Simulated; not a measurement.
# LiBe15S16, PBE: a self-consistent calculation at fixed positions

Program: an electronic-structure code (development build), plane waves with its own PAW datasets. The cell is a crystal's, with a point defect. It was generated, and needn't be a real material.

## Input

Lengths are in Å, energies in eV and positions fractional. Keys for the starting density, mixing and convergence are left out.

```yaml
crystal:
  lattice:
    - [-4.88875884, 4.88875884, 4.88875884]
    - [4.88875884, -4.88875884, 4.88875884]
    - [4.88875884, 4.88875884, -4.88875884]
  atoms:
    - { symbol: Li, position: [0.0, 0.0, 0.0] }
    - { symbol: Be, position: [0.0, 0.25, 0.75] }
    - { symbol: Be, position: [0.0, 0.5, 0.5] }
    - { symbol: Be, position: [0.0, 0.75, 0.25] }
    - { symbol: Be, position: [0.25, 0.0, 0.75] }
    - { symbol: Be, position: [0.25, 0.25, 0.5] }
    - { symbol: Be, position: [0.25, 0.5, 0.25] }
    - { symbol: Be, position: [0.25, 0.75, 0.0] }
    - { symbol: Be, position: [0.5, 0.0, 0.5] }
    - { symbol: Be, position: [0.5, 0.25, 0.25] }
    - { symbol: Be, position: [0.5, 0.5, 0.0] }
    - { symbol: Be, position: [0.5, 0.75, 0.75] }
    - { symbol: Be, position: [0.75, 0.0, 0.25] }
    - { symbol: Be, position: [0.75, 0.25, 0.0] }
    - { symbol: Be, position: [0.75, 0.5, 0.75] }
    - { symbol: Be, position: [0.75, 0.75, 0.5] }
    - { symbol: S, position: [0.25, 0.25, 0.25], spin: 0.25 }
    - { symbol: S, position: [0.25, 0.5, 0.0] }
    - { symbol: S, position: [0.25, 0.75, 0.75] }
    - { symbol: S, position: [0.25, 0.0, 0.5] }
    - { symbol: S, position: [0.5, 0.25, 0.0] }
    - { symbol: S, position: [0.5, 0.5, 0.75] }
    - { symbol: S, position: [0.5, 0.75, 0.5] }
    - { symbol: S, position: [0.5, 0.0, 0.25] }
    - { symbol: S, position: [0.75, 0.25, 0.75] }
    - { symbol: S, position: [0.75, 0.5, 0.5] }
    - { symbol: S, position: [0.75, 0.75, 0.25] }
    - { symbol: S, position: [0.75, 0.0, 0.0], spin: 0.25 }
    - { symbol: S, position: [0.0, 0.25, 0.5] }
    - { symbol: S, position: [0.0, 0.5, 0.25] }
    - { symbol: S, position: [0.0, 0.75, 0.0], spin: 0.25 }
    - { symbol: S, position: [0.0, 0.0, 0.75], spin: 0.25 }
kpoints:
  mp_grid: { grid: [3, 3, 3], shift: [0.0, 0.0, 0.0] }
magnetization:
  spin_polarized: true
scf:
  occupations: { method: gaussian, width: 0.0445 }
hamiltonian:
  pseudopotentials: { kind: paw }
  xc: pbe
basis:
  ecutwfc: 420
```

## Result

- Free energy: -16061.4678 eV per cell, -501.9209 eV per atom (its zero depends on the PAW datasets)
- Energy extrapolated to zero smearing: -16061.4649 eV per cell
- Valence electrons: 129
- k-points at the start of the run: 4
- Spin: collinear, with every site's spin moment under 0.01 μB

Electrons near each atom are the smooth valence density's integral over a sphere (radii in Å: Li 1.40, Be 1.31, S 1.32). The spheres may overlap, only waves up to 11 Å⁻¹ are summed, and the values aren't ionic charges.

| Atom | Electrons |
|---|---|
| Li 1 | 4.06 |
| Be 2 | 2.34 |
| Be 3 | 2.34 |
| Be 4 | 2.34 |
| Be 5 | 2.34 |
| Be 6 | 2.34 |
| Be 7 | 2.34 |
| Be 8 | 2.34 |
| Be 9 | 2.34 |
| Be 10 | 2.34 |
| Be 11 | 2.34 |
| Be 12 | 2.34 |
| Be 13 | 2.34 |
| Be 14 | 2.34 |
| Be 15 | 2.34 |
| Be 16 | 2.34 |
| S 17 | 5.52 |
| S 18 | 5.55 |
| S 19 | 5.55 |
| S 20 | 5.55 |
| S 21 | 5.55 |
| S 22 | 5.55 |
| S 23 | 5.55 |
| S 24 | 5.55 |
| S 25 | 5.55 |
| S 26 | 5.55 |
| S 27 | 5.55 |
| S 28 | 5.52 |
| S 29 | 5.55 |
| S 30 | 5.55 |
| S 31 | 5.52 |
| S 32 | 5.52 |

Long-wave Fourier components of the smooth valence density, as its integral over the cell times exp(-iG·r), in electrons:

| h k l | d, Å | Re | Im |
|---|---|---|---|
| 0 0 1 | 6.914 | 1.19 | 0.00 |
| 0 1 0 | 6.914 | 1.19 | 0.00 |
| 0 1 -1 | 6.914 | 1.19 | 0.00 |
| 1 0 0 | 6.914 | 1.19 | 0.00 |
| 1 0 -1 | 6.914 | 1.19 | 0.00 |
| 1 -1 0 | 6.914 | 1.19 | 0.00 |
| 1 1 -1 | 4.889 | 1.20 | 0.00 |
| 1 -1 1 | 4.889 | 1.20 | 0.00 |
| 1 -1 -1 | 4.889 | 1.20 | 0.00 |
| 0 1 1 | 3.992 | 1.29 | 0.09 |
| 0 1 -2 | 3.992 | 1.29 | 0.09 |
| 0 2 -1 | 3.992 | 1.29 | -0.09 |
| 1 0 1 | 3.992 | 1.29 | 0.09 |
| 1 0 -2 | 3.992 | 1.29 | 0.09 |

This state isn't known to be the ground state.
